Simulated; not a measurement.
# CaSnB2P6, PBE: a self-consistent calculation at fixed positions

Program: an electronic-structure code (development build), plane waves with its own PAW datasets. The cell is a known structure type with other elements put in, at an estimated volume. It was generated, and needn't be a real material.

## Input

Lengths are in Å, energies in eV and positions fractional. Keys for the starting density, mixing and convergence are left out.

```yaml
crystal:
  lattice:
    - [2.84899, 4.934594, 0.0]
    - [-2.84899, 4.934594, 0.0]
    - [-2.84899, 1.644861, 6.286779]
  atoms:
    - { symbol: Ca, position: [0.0, 0.0, 0.0] }
    - { symbol: Sn, position: [0.5, 0.0, 0.5] }
    - { symbol: B, position: [0.2395, 0.521, 0.7185] }
    - { symbol: B, position: [0.7605, 0.479, 0.2815] }
    - { symbol: P, position: [0.508, 0.219, 0.7251] }
    - { symbol: P, position: [0.273, 0.7829, 0.7251] }
    - { symbol: P, position: [0.9441, 0.5479, 0.7251] }
    - { symbol: P, position: [0.492, 0.781, 0.2749] }
    - { symbol: P, position: [0.727, 0.2171, 0.2749] }
    - { symbol: P, position: [0.0559, 0.4521, 0.2749] }
kpoints:
  mp_grid: { grid: [4, 4, 3], shift: [0.0, 0.0, 0.5] }
magnetization:
  spin_polarized: false
scf:
  occupations: { method: fermi_dirac }
  lower_state_search: "off"
hamiltonian:
  pseudopotentials: { kind: paw }
  xc: pbe
basis:
  ecutwfc: 420
```

## Result

- Free energy: -12676.5345 eV per cell, -1267.6535 eV per atom (its zero depends on the PAW datasets)
- Energy extrapolated to zero smearing: -12676.4452 eV per cell
- Valence electrons: 60
- k-points at the start of the run: 26
- Spin: not polarised

Electrons near each atom are the smooth valence density's integral over a sphere (radii in Å: Ca 1.40, Sn 1.40, B 1.15, P 1.39). The spheres may overlap, only waves up to 11 Å⁻¹ are summed, and the values aren't ionic charges.

| Atom | Electrons |
|---|---|
| Ca 1 | 8.60 |
| Sn 2 | 12.91 |
| B 3 | 4.32 |
| B 4 | 4.32 |
| P 5 | 5.01 |
| P 6 | 5.01 |
| P 7 | 5.01 |
| P 8 | 5.01 |
| P 9 | 5.01 |
| P 10 | 5.01 |

Long-wave Fourier components of the smooth valence density, as its integral over the cell times exp(-iG·r), in electrons:

| h k l | d, Å | Re | Im |
|---|---|---|---|
| 0 0 1 | 6.287 | -8.29 | 0.00 |
| 1 0 0 | 4.774 | -4.31 | 0.00 |
| 0 1 1 | 4.774 | -4.32 | 0.00 |
| 1 1 0 | 4.774 | -4.31 | 0.00 |
| 1 0 -1 | 4.372 | 9.98 | 0.00 |
| 0 1 0 | 4.372 | 9.98 | 0.00 |
| 1 1 1 | 4.372 | 9.98 | 0.00 |
| 0 1 2 | 3.409 | 21.3 | 0.00 |
| 1 0 1 | 3.409 | 21.3 | 0.00 |
| 1 1 -1 | 3.409 | 21.3 | 0.00 |
| 0 0 2 | 3.143 | 0.20 | 0.00 |
| 1 0 -2 | 2.997 | -0.24 | 0.00 |
| 0 1 -1 | 2.997 | -0.24 | 0.00 |
| 1 1 2 | 2.997 | -0.24 | 0.00 |

This state isn't known to be the ground state.
